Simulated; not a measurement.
# Mg2Ti2O6, a composed functional: a self-consistent calculation at fixed positions

Program: an electronic-structure code (development build), plane waves with its own PAW datasets. The cell is strained, with displaced atoms. It was generated, and needn't be a real material.

## Input

Lengths are in Å, energies in eV and positions fractional. Keys for the starting density, mixing and convergence are left out.

```yaml
crystal:
  lattice:
    - [5.063747, -0.052082, -0.021501]
    - [-2.576978, 4.372444, 0.093742]
    - [-2.566615, 1.562678, 4.641012]
  atoms:
    - { symbol: Mg, position: [0.365458, 0.666098, 0.071005] }
    - { symbol: Mg, position: [0.64151, 0.360677, 0.945854] }
    - { symbol: Ti, position: [0.146438, 0.850062, 0.428395] }
    - { symbol: Ti, position: [0.869756, 0.138956, 0.554098] }
    - { symbol: O, position: [0.55187, 0.742287, 0.759048] }
    - { symbol: O, position: [0.202511, 0.023471, 0.742977] }
    - { symbol: O, position: [0.944559, 0.4322, 0.748418] }
    - { symbol: O, position: [0.419851, 0.2082, 0.271531] }
    - { symbol: O, position: [0.766625, 0.942577, 0.270589] }
    - { symbol: O, position: [0.052367, 0.569637, 0.26285] }
kpoints:
  mp_grid: { grid: [3, 3, 2], shift: [0, 0, 0] }
magnetization:
  spin_polarized: false
scf:
  occupations: { method: fermi_dirac }
hamiltonian:
  pseudopotentials: { kind: paw }
  xc:
    exchange: pbe
    correlation: pbe
    exx: { coeff: 0.393, omega: 0.299 }
basis:
  ecutwfc: 420
```

## Result

The hybrid ran on the mesh above. Its free energy and density were then corrected to a 4×5×4 mesh, by adding the change that a PBE run showed between the two meshes.

- Free energy: -12263.8116 eV per cell, -1226.3812 eV per atom (its zero depends on the PAW datasets)
- Valence electrons: 80
- k-points at the start of the run: 10
- Spin: not polarised

Electrons near each atom are the smooth valence density's integral over a sphere (radii in Å: Mg 1.40, Ti 1.40, O 0.95). The spheres may overlap, only waves up to 11 Å⁻¹ are summed, and the values aren't ionic charges.

| Atom | Electrons |
|---|---|
| Mg 1 | 9.73 |
| Mg 2 | 9.74 |
| Ti 3 | 12.40 |
| Ti 4 | 11.97 |
| O 5 | 5.83 |
| O 6 | 5.88 |
| O 7 | 5.77 |
| O 8 | 5.90 |
| O 9 | 5.87 |
| O 10 | 5.89 |

Long-wave Fourier components of the smooth valence density, as the integral over the cell of the density times exp(-iG·r), in electrons:

| h k l | d, Å | Re | Im |
|---|---|---|---|
| 0 0 1 | 4.600 | -3.44 | -1.51 |
| 1 -1 -1 | 4.236 | 1.75 | -2.38 |
| 1 0 0 | 4.151 | 3.29 | -0.84 |
| 0 1 0 | 4.099 | 3.12 | 2.50 |
| 0 1 1 | 3.740 | -11.4 | -0.73 |
| 1 -1 0 | 3.675 | -9.76 | -0.30 |
| 1 0 -1 | 3.651 | -12.1 | -0.07 |
| 1 -1 -2 | 2.753 | -19.6 | 0.28 |
| 1 0 1 | 2.716 | -21.8 | 1.41 |
| 0 1 -1 | 2.653 | -20.3 | 2.20 |
| 1 -2 -1 | 2.536 | 12.1 | 0.97 |
| 2 -1 -1 | 2.531 | 13.3 | -2.49 |
| 1 1 0 | 2.492 | 15.0 | -2.68 |
| 0 1 2 | 2.371 | -0.54 | -1.27 |

This state isn't known to be the ground state.
